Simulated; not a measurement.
# Ti2S2, r2SCAN +U: a self-consistent calculation at fixed positions

Program: an electronic-structure code (development build), plane waves with its own PAW datasets. The cell is a known structure type with other elements put in, at an estimated volume. It was generated, and needn't be a real material.

## Input

Lengths are in Å, energies in eV and positions fractional. Keys for the starting density, mixing and convergence are left out.

```yaml
crystal:
  lattice:
    - [2.473788, 2.473788, 4.947576]
    - [-2.473788, 2.473788, 0.0]
    - [2.473788, 2.473788, 0.0]
  atoms:
    - { symbol: Ti, position: [0.0, 0.5, 0.5], spin: 1.0 }
    - { symbol: Ti, position: [0.5, 0.0, 0.5], spin: 1.0 }
    - { symbol: S, position: [0.0, 0.0, 0.0] }
    - { symbol: S, position: [0.5, 0.5, 0.0] }
kpoints:
  mp_grid: { grid: [4, 5, 6], shift: [0.5, 0.5, 0.0] }
magnetization:
  spin_polarized: true
scf:
  occupations: { method: fermi_dirac }
hamiltonian:
  pseudopotentials: { kind: paw }
  xc: r2scan
  hubbard:
    sites: [{ species: Ti, l: d, u_eff: 3.71 }]
    projectors: all-electron-ortho-atomic
basis:
  ecutwfc: 500
```

## Result

- Free energy: -6821.4021 eV per cell, -1705.3505 eV per atom (its zero depends on the PAW datasets)
- Energy extrapolated to zero smearing: -6821.4020 eV per cell
- Valence electrons: 36
- k-points at the start of the run: 60 (the crystal's symmetry wasn't imposed)
- Spin: collinear
- Total spin moment of the cell: about 0.0 μB

Electrons near each atom are the smooth valence density's integral over a sphere (radii in Å: Ti 1.40, S 1.32). The spheres may overlap, only waves up to 11 Å⁻¹ are summed, and the values aren't ionic charges. The spin moments are the program's own, from other spheres that don't overlap.

| Atom | Electrons | Spin moment, μB |
|---|---|---|
| Ti 1 | 11.08 | -1.44 |
| Ti 2 | 11.08 | 1.44 |
| S 3 | 5.79 | -0.01 |
| S 4 | 5.79 | 0.01 |

Long-wave Fourier components of the smooth valence density, as the integral over the cell of the density times exp(-iG·r), in electrons:

| h k l | d, Å | Re | Im |
|---|---|---|---|
| 0 0 1 | 2.857 | -9.14 | 0.00 |
| 1 1 0 | 2.857 | -9.24 | 0.00 |
| 1 -1 0 | 2.857 | -9.12 | 0.00 |
| 2 0 1 | 2.857 | -9.14 | 0.00 |
| 1 1 1 | 2.474 | 16.1 | 0.00 |
| 1 -1 1 | 2.474 | 16.1 | 0.00 |
| 2 0 0 | 2.474 | 15.9 | 0.00 |
| 0 2 0 | 1.749 | 8.92 | 0.00 |
| 1 1 -1 | 1.749 | 9.01 | 0.00 |
| 1 -1 -1 | 1.749 | 8.56 | 0.00 |
| 2 0 2 | 1.749 | 8.62 | 0.00 |
| 3 1 1 | 1.749 | 9.01 | 0.00 |
| 3 -1 1 | 1.749 | 8.56 | 0.00 |
| 0 2 1 | 1.492 | -6.26 | 0.00 |

This state isn't known to be the ground state.
